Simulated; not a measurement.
# Si2H4O4, r2SCAN: a self-consistent calculation at fixed positions

Program: an electronic-structure code (development build), plane waves with its own PAW datasets. The cell is a known structure type with other elements put in, at an estimated volume. It was generated, and needn't be a real material.

## Input

Lengths are in Å, energies in eV and positions fractional. Keys for the starting density, mixing and convergence are left out.

```yaml
crystal:
  lattice:
    - [-0.084599, 0.0, 3.187983]
    - [5.306435, 0.0, 0.0]
    - [2.610918, 4.788814, 1.593992]
  atoms:
    - { symbol: Si, position: [0.84746, 0.84746, 0.30508] }
    - { symbol: Si, position: [0.15254, 0.15254, 0.69492] }
    - { symbol: H, position: [0.162532, 0.675914, 0.67609] }
    - { symbol: H, position: [0.838622, 0.352004, 0.32391] }
    - { symbol: H, position: [0.832, 0.5, 0.0] }
    - { symbol: O, position: [0.489, 0.115, 0.0] }
    - { symbol: O, position: [0.2154, 0.5994, 0.5592] }
    - { symbol: O, position: [0.7746, 0.1586, 0.4408] }
    - { symbol: H, position: [0.25, 0.666, 0.0] }
    - { symbol: O, position: [0.942, 0.687, 0.0] }
kpoints:
  mp_grid: { grid: [6, 4, 4], shift: [0.5, 0.5, 0.0] }
magnetization:
  spin_polarized: false
scf:
  occupations: { method: methfessel_paxton, width: 0.0298 }
  lower_state_search: "off"
hamiltonian:
  pseudopotentials: { kind: paw }
  xc: r2scan
basis:
  ecutwfc: 500
```

## Result

- Free energy: -3608.6393 eV per cell, -360.8639 eV per atom (its zero depends on the PAW datasets)
- Energy extrapolated to zero smearing: -3608.6393 eV per cell
- Valence electrons: 36
- k-points at the start of the run: 48
- Spin: not polarised

Electrons near each atom are the smooth valence density's integral over a sphere (radii in Å: Si 1.40, H 0.66, O 0.95). The spheres may overlap, only waves up to 11 Å⁻¹ are summed, and the values aren't ionic charges.

| Atom | Electrons |
|---|---|
| Si 1 | 3.29 |
| Si 2 | 3.28 |
| H 3 | 1.25 |
| H 4 | 1.25 |
| H 5 | 0.87 |
| O 6 | 5.59 |
| O 7 | 5.97 |
| O 8 | 5.97 |
| H 9 | 0.99 |
| O 10 | 5.99 |

Long-wave Fourier components of the smooth valence density, as its integral over the cell times exp(-iG·r), in electrons:

| h k l | d, Å | Re | Im |
|---|---|---|---|
| 0 0 1 | 4.789 | -0.03 | 0.00 |
| 0 1 0 | 4.640 | 1.42 | 0.53 |
| 0 1 1 | 4.640 | 1.42 | 0.53 |
| 1 0 0 | 3.025 | 3.37 | 1.27 |
| 1 0 1 | 3.025 | 3.37 | 1.27 |
| 1 -1 0 | 2.765 | -9.55 | -2.04 |
| 0 1 2 | 2.735 | 3.61 | 4.41 |
| 0 1 -1 | 2.735 | 3.61 | 4.41 |
| 1 1 1 | 2.701 | -11.5 | -0.28 |
| 0 2 1 | 2.652 | 0.57 | 1.07 |
| 1 -1 1 | 2.395 | 2.03 | -11.2 |
| 1 -1 -1 | 2.395 | 2.03 | -11.2 |
| 0 0 2 | 2.394 | 12.6 | 0.00 |
| 1 1 0 | 2.353 | -0.40 | 9.65 |

This state isn't known to be the ground state.
